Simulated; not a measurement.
# Pb2Bi2Br2O4, a composed functional: a self-consistent calculation at fixed positions

Program: an electronic-structure code (development build), plane waves with its own PAW datasets. The cell is a known structure type with other elements put in, at an estimated volume. It was generated, and needn't be a real material.

## Input

Lengths are in Å, energies in eV and positions fractional. Keys for the starting density, mixing and convergence are left out.

```yaml
crystal:
  lattice:
    - [-5.764125, 0.0, 0.0]
    - [0.0, -5.710857, 0.0]
    - [2.882062, 0.0, 6.363893]
  atoms:
    - { symbol: Pb, position: [0.385, 0.75, 0.77] }
    - { symbol: Pb, position: [0.615, 0.25, 0.23] }
    - { symbol: Bi, position: [0.09, 0.75, 0.18] }
    - { symbol: Bi, position: [0.91, 0.25, 0.82] }
    - { symbol: Br, position: [0.75, 0.75, 0.5] }
    - { symbol: Br, position: [0.25, 0.25, 0.5] }
    - { symbol: O, position: [0.75, 0.0, 0.0] }
    - { symbol: O, position: [0.25, 0.5, 0.0] }
    - { symbol: O, position: [0.25, 0.0, 0.0] }
    - { symbol: O, position: [0.75, 0.5, 0.0] }
kpoints:
  mp_grid: { grid: [4, 3, 3], shift: [0.0, 0.5, 0.0] }
magnetization:
  spin_polarized: false
scf:
  occupations: { method: fermi_dirac, width: 0.0422 }
  lower_state_search: "off"
hamiltonian:
  pseudopotentials: { kind: paw }
  xc: { exchange: { rpw86: 0.22, slater: 0.78 }, correlation: pbesol }
basis:
  ecutwfc: 420
```

## Result

- Free energy: -55095.5612 eV per cell, -5509.5561 eV per atom (its zero depends on the PAW datasets)
- Energy extrapolated to zero smearing: -55095.5612 eV per cell
- Valence electrons: 96
- k-points at the start of the run: 14
- Spin: not polarised

Electrons near each atom are the smooth valence density's integral over a sphere (radii in Å: Pb 1.40, Bi 1.40, Br 1.40, O 0.95). The spheres may overlap, only waves up to 11 Å⁻¹ are summed, and the values aren't ionic charges.

| Atom | Electrons |
|---|---|
| Pb 1 | 11.81 |
| Pb 2 | 11.81 |
| Bi 3 | 12.61 |
| Bi 4 | 12.61 |
| Br 5 | 6.00 |
| Br 6 | 6.00 |
| O 7 | 5.52 |
| O 8 | 5.52 |
| O 9 | 5.52 |
| O 10 | 5.52 |

Long-wave Fourier components of the smooth valence density, as the integral over the cell of the density times exp(-iG·r), in electrons:

| h k l | d, Å | Re | Im |
|---|---|---|---|
| 0 0 1 | 6.364 | 24.8 | 0.00 |
| 1 0 -1 | 5.251 | 3.17 | 0.00 |
| 1 0 0 | 5.251 | 3.17 | 0.00 |
| 0 1 1 | 4.250 | -0.71 | 0.00 |
| 0 1 -1 | 4.250 | 0.71 | 0.00 |
| 1 1 -1 | 3.865 | -14.4 | 0.00 |
| 1 -1 -1 | 3.865 | 14.4 | 0.00 |
| 1 1 0 | 3.865 | 14.4 | 0.00 |
| 1 -1 0 | 3.865 | -14.4 | 0.00 |
| 1 0 -2 | 3.417 | 7.21 | 0.00 |
| 1 0 1 | 3.417 | 7.21 | 0.00 |
| 0 0 2 | 3.182 | -1.06 | 0.00 |
| 1 1 -2 | 2.932 | -32.5 | 0.00 |
| 1 -1 -2 | 2.932 | 32.5 | 0.00 |

This state isn't known to be the ground state.
